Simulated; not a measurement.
# Pb2B4, PBE: a self-consistent calculation at fixed positions

Program: an electronic-structure code (development build), plane waves with its own PAW datasets. The cell is a known structure type with other elements put in, at an estimated volume. It was generated, and needn't be a real material.

## Input

Lengths are in Å, energies in eV and positions fractional. Keys for the starting density, mixing and convergence are left out.

```yaml
crystal:
  lattice:
    - [0.0, 3.899069, 0.0]
    - [3.899069, 0.0, 0.0]
    - [1.949534, 1.949534, -6.0929]
  atoms:
    - { symbol: Pb, position: [0.875, 0.125, 0.75] }
    - { symbol: Pb, position: [0.125, 0.875, 0.25] }
    - { symbol: B, position: [0.54103, 0.29103, 0.41794] }
    - { symbol: B, position: [0.29103, 0.54103, 0.91794] }
    - { symbol: B, position: [0.45897, 0.70897, 0.58206] }
    - { symbol: B, position: [0.70897, 0.45897, 0.08206] }
kpoints:
  mp_grid: { grid: [5, 5, 3], shift: [0.5, 0.5, 0.0] }
magnetization:
  spin_polarized: false
scf:
  occupations: { method: fermi_dirac }
  lower_state_search: "off"
hamiltonian:
  pseudopotentials: { kind: paw }
  xc: pbe
basis:
  ecutwfc: 420
```

## Result

- Free energy: -24429.0983 eV per cell, -4071.5164 eV per atom (its zero depends on the PAW datasets)
- Energy extrapolated to zero smearing: -24429.0756 eV per cell
- Valence electrons: 40
- k-points at the start of the run: 24
- Spin: not polarised

Electrons near each atom are the smooth valence density's integral over a sphere (radii in Å: Pb 1.40, B 1.15). The spheres may overlap, only waves up to 11 Å⁻¹ are summed, and the values aren't ionic charges.

| Atom | Electrons |
|---|---|
| Pb 1 | 11.97 |
| Pb 2 | 11.97 |
| B 3 | 2.42 |
| B 4 | 2.42 |
| B 5 | 2.42 |
| B 6 | 2.42 |

Long-wave Fourier components of the smooth valence density, as its integral over the cell times exp(-iG·r), in electrons:

| h k l | d, Å | Re | Im |
|---|---|---|---|
| 0 1 0 | 3.714 | 8.43 | 0.00 |
| 0 1 1 | 3.714 | 8.43 | 0.00 |
| 1 0 0 | 3.714 | 8.43 | 0.00 |
| 1 0 1 | 3.714 | -8.43 | 0.00 |
| 0 0 2 | 3.046 | -12.4 | 0.00 |
| 0 1 2 | 2.813 | -9.90 | 0.00 |
| 0 1 -1 | 2.813 | -9.89 | 0.00 |
| 1 0 2 | 2.813 | -9.90 | 0.00 |
| 1 0 -1 | 2.813 | 9.89 | 0.00 |
| 1 1 0 | 2.512 | 14.0 | 0.00 |
| 1 1 2 | 2.512 | -14.0 | 0.00 |
| 1 -1 1 | 2.512 | -14.0 | 0.00 |
| 1 -1 -1 | 2.512 | 14.0 | 0.00 |
| 0 1 3 | 2.067 | -7.40 | 0.00 |

This state isn't known to be the ground state.
